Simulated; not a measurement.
# Os4Pu2, a composed functional: a self-consistent calculation at fixed positions

Program: an electronic-structure code (development build), plane waves with its own PAW datasets. The cell matches entry 2300520 of the Crystallography Open Database, at 1.048 times its volume per atom.

## Input

Lengths are in Å, energies in eV and positions fractional. Keys for the starting density, mixing and convergence are left out.

```yaml
crystal:
  lattice:
    - [0.0, 3.82369675, 3.82369675]
    - [3.82369675, 0.0, 3.82369675]
    - [3.82369675, 3.82369675, 0.0]
  atoms:
    - { symbol: Os, position: [0.625, 0.625, 0.625] }
    - { symbol: Os, position: [0.125, 0.625, 0.625] }
    - { symbol: Os, position: [0.625, 0.625, 0.125] }
    - { symbol: Os, position: [0.625, 0.125, 0.625] }
    - { symbol: Pu, position: [0.0, 0.0, 0.0] }
    - { symbol: Pu, position: [0.25, 0.25, 0.25] }
kpoints:
  mp_grid: { grid: [4, 4, 4], shift: [0.0, 0.0, 0.0] }
magnetization:
  spin_polarized: false
scf:
  occupations: { method: fermi_dirac }
  lower_state_search: "off"
hamiltonian:
  pseudopotentials: { kind: paw }
  xc: { exchange: { rpbe: 0.75, pbe: 0.25 }, correlation: lyp }
basis:
  ecutwfc: 420
```

## Result

- Free energy: -75652.3216 eV per cell, -12608.7203 eV per atom (its zero depends on the PAW datasets)
- Energy extrapolated to zero smearing: -75651.9405 eV per cell
- Valence electrons: 96
- k-points at the start of the run: 8
- Spin: not polarised

Electrons near each atom are the smooth valence density's integral over a sphere (radii in Å: Os 1.40, Pu 1.40). The spheres may overlap, only waves up to 11 Å⁻¹ are summed, and the values aren't ionic charges.

| Atom | Electrons |
|---|---|
| Os 1 | 14.95 |
| Os 2 | 14.95 |
| Os 3 | 14.95 |
| Os 4 | 14.95 |
| Pu 5 | 13.32 |
| Pu 6 | 13.32 |

Long-wave Fourier components of the smooth valence density, as the integral over the cell of the density times exp(-iG·r), in electrons:

| h k l | d, Å | Re | Im |
|---|---|---|---|
| 0 0 1 | 4.415 | -6.30 | 6.30 |
| 0 1 0 | 4.415 | -6.30 | 6.30 |
| 1 0 0 | 4.415 | -6.30 | 6.30 |
| 1 1 1 | 4.415 | -6.30 | -6.30 |
| 0 1 -1 | 2.704 | 12.5 | 0.00 |
| 1 0 -1 | 2.704 | 12.5 | 0.00 |
| 1 1 2 | 2.704 | 12.5 | 0.00 |
| 1 -1 0 | 2.704 | 12.5 | 0.00 |
| 1 2 1 | 2.704 | 12.5 | 0.00 |
| 2 1 1 | 2.704 | 12.5 | 0.00 |
| 0 1 2 | 2.306 | 14.0 | 14.0 |
| 0 2 1 | 2.306 | 14.0 | 14.0 |
| 1 0 2 | 2.306 | 14.0 | 14.0 |
| 1 1 -1 | 2.306 | 14.0 | -14.0 |

This state isn't known to be the ground state.
